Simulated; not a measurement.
# La2Os4, r2SCAN: a self-consistent calculation at fixed positions

Program: an electronic-structure code (development build), plane waves with its own PAW datasets. The cell matches entry 1537657 of the Crystallography Open Database, at 0.986 times its volume per atom.

## Input

Lengths are in Å, energies in eV and positions fractional. Keys for the starting density, mixing and convergence are left out.

```yaml
crystal:
  lattice:
    - [0.0, 3.853711, 3.853711]
    - [3.853711, 0.0, 3.853711]
    - [3.853711, 3.853711, 0.0]
  atoms:
    - { symbol: La, position: [0.0, 0.0, 0.0] }
    - { symbol: La, position: [0.25, 0.25, 0.25] }
    - { symbol: Os, position: [0.625, 0.625, 0.625] }
    - { symbol: Os, position: [0.125, 0.625, 0.625] }
    - { symbol: Os, position: [0.625, 0.625, 0.125] }
    - { symbol: Os, position: [0.625, 0.125, 0.625] }
kpoints:
  mp_grid: { grid: [4, 4, 4], shift: [0.0, 0.0, 0.0] }
magnetization:
  spin_polarized: false
scf:
  occupations: { method: gaussian, width: 0.1202 }
  lower_state_search: "off"
hamiltonian:
  pseudopotentials: { kind: paw }
  xc: r2scan
basis:
  ecutwfc: 500
```

## Result

- Free energy: -58120.0690 eV per cell, -9686.6782 eV per atom (its zero depends on the PAW datasets)
- Energy extrapolated to zero smearing: -58120.0439 eV per cell
- Valence electrons: 86
- k-points at the start of the run: 8
- Spin: not polarised

Electrons near each atom are the smooth valence density's integral over a sphere (radii in Å: La 1.40, Os 1.40). The spheres may overlap, only waves up to 11 Å⁻¹ are summed, and the values aren't ionic charges.

| Atom | Electrons |
|---|---|
| La 1 | 8.40 |
| La 2 | 8.40 |
| Os 3 | 14.94 |
| Os 4 | 14.94 |
| Os 5 | 14.94 |
| Os 6 | 14.94 |

Long-wave Fourier components of the smooth valence density, as its integral over the cell times exp(-iG·r), in electrons:

| h k l | d, Å | Re | Im |
|---|---|---|---|
| 0 1 0 | 4.450 | -10.6 | 10.6 |
| 1 0 0 | 4.450 | -10.6 | 10.6 |
| 1 1 1 | 4.450 | -10.6 | -10.6 |
| 0 0 1 | 4.450 | -10.6 | 10.6 |
| 1 -1 0 | 2.725 | 6.48 | 0.00 |
| 0 1 -1 | 2.725 | 6.48 | 0.00 |
| 1 0 -1 | 2.725 | 6.48 | 0.00 |
| 1 1 2 | 2.725 | 6.48 | 0.00 |
| 1 2 1 | 2.725 | 6.48 | 0.00 |
| 2 1 1 | 2.725 | 6.48 | 0.00 |
| 1 -1 1 | 2.324 | 11.6 | -11.6 |
| 1 -1 -1 | 2.324 | 11.6 | 11.6 |
| 0 1 2 | 2.324 | 11.6 | 11.6 |
| 0 2 1 | 2.324 | 11.6 | 11.6 |

This state isn't known to be the ground state.
